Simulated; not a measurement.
# ReN2F6, a composed functional: a self-consistent calculation at fixed positions

Program: an electronic-structure code (development build), plane waves with its own PAW datasets. The cell is strained, with displaced atoms. It was generated, and needn't be a real material.

## Input

Lengths are in Å, energies in eV and positions fractional. Keys for the starting density, mixing and convergence are left out.

```yaml
crystal:
  lattice:
    - [3.016046, 5.244096, 0.024392]
    - [-3.009537, 5.240337, 0.000813]
    - [0.018346, 0.011322, 4.732542]
  atoms:
    - { symbol: Re, position: [0.004116, 0.015231, 0.013063] }
    - { symbol: "N", position: [0.663417, 0.673953, 0.717511] }
    - { symbol: "N", position: [0.328594, 0.339045, 0.295121] }
    - { symbol: F, position: [0.30405, 0.833453, 0.226013] }
    - { symbol: F, position: [0.931619, 0.316095, 0.247914] }
    - { symbol: F, position: [0.82776, 0.850703, 0.207839] }
    - { symbol: F, position: [0.18643, 0.118474, 0.766209] }
    - { symbol: F, position: [0.174359, 0.701888, 0.770086] }
    - { symbol: F, position: [0.680108, 0.10326, 0.778715] }
kpoints:
  mp_grid: { grid: [4, 4, 4], shift: [0.5, 0.5, 0.0] }
magnetization:
  spin_polarized: false
scf:
  occupations: { method: methfessel_paxton, width: 0.2021 }
  lower_state_search: "off"
hamiltonian:
  pseudopotentials: { kind: paw }
  xc: { exchange: r2scan, correlation: pbe }
basis:
  ecutwfc: 500
```

## Result

- Free energy: -16485.6134 eV per cell, -1831.7348 eV per atom (its zero depends on the PAW datasets)
- Energy extrapolated to zero smearing: -16485.6007 eV per cell
- Valence electrons: 67
- k-points at the start of the run: 32
- Spin: not polarised

Electrons near each atom are the smooth valence density's integral over a sphere (radii in Å: Re 1.40, N 1.02, F 0.96). The spheres may overlap, only waves up to 11 Å⁻¹ are summed, and the values aren't ionic charges.

| Atom | Electrons |
|---|---|
| Re 1 | 13.72 |
| N 2 | 3.95 |
| N 3 | 3.96 |
| F 4 | 6.69 |
| F 5 | 6.64 |
| F 6 | 6.64 |
| F 7 | 6.67 |
| F 8 | 6.65 |
| F 9 | 6.63 |

Long-wave Fourier components of the smooth valence density, as its integral over the cell times exp(-iG·r), in electrons:

| h k l | d, Å | Re | Im |
|---|---|---|---|
| 1 1 0 | 5.242 | 12.3 | -2.04 |
| 1 0 0 | 5.227 | 16.7 | -3.99 |
| 0 1 0 | 5.221 | 19.7 | 1.92 |
| 0 0 1 | 4.732 | 14.2 | -0.67 |
| 1 0 1 | 3.524 | 11.8 | -4.15 |
| 1 1 1 | 3.521 | 6.70 | 1.40 |
| 0 1 -1 | 3.514 | 11.9 | -1.81 |
| 1 1 -1 | 3.504 | 13.9 | -0.93 |
| 0 1 1 | 3.499 | 12.2 | 3.63 |
| 1 0 -1 | 3.492 | 8.90 | 4.73 |
| 2 1 0 | 3.025 | 0.43 | -11.1 |
| 1 2 0 | 3.022 | 3.51 | 5.69 |
| 1 -1 0 | 3.013 | 4.64 | 3.66 |
| 2 2 0 | 2.621 | -13.4 | -0.12 |

This state isn't known to be the ground state.
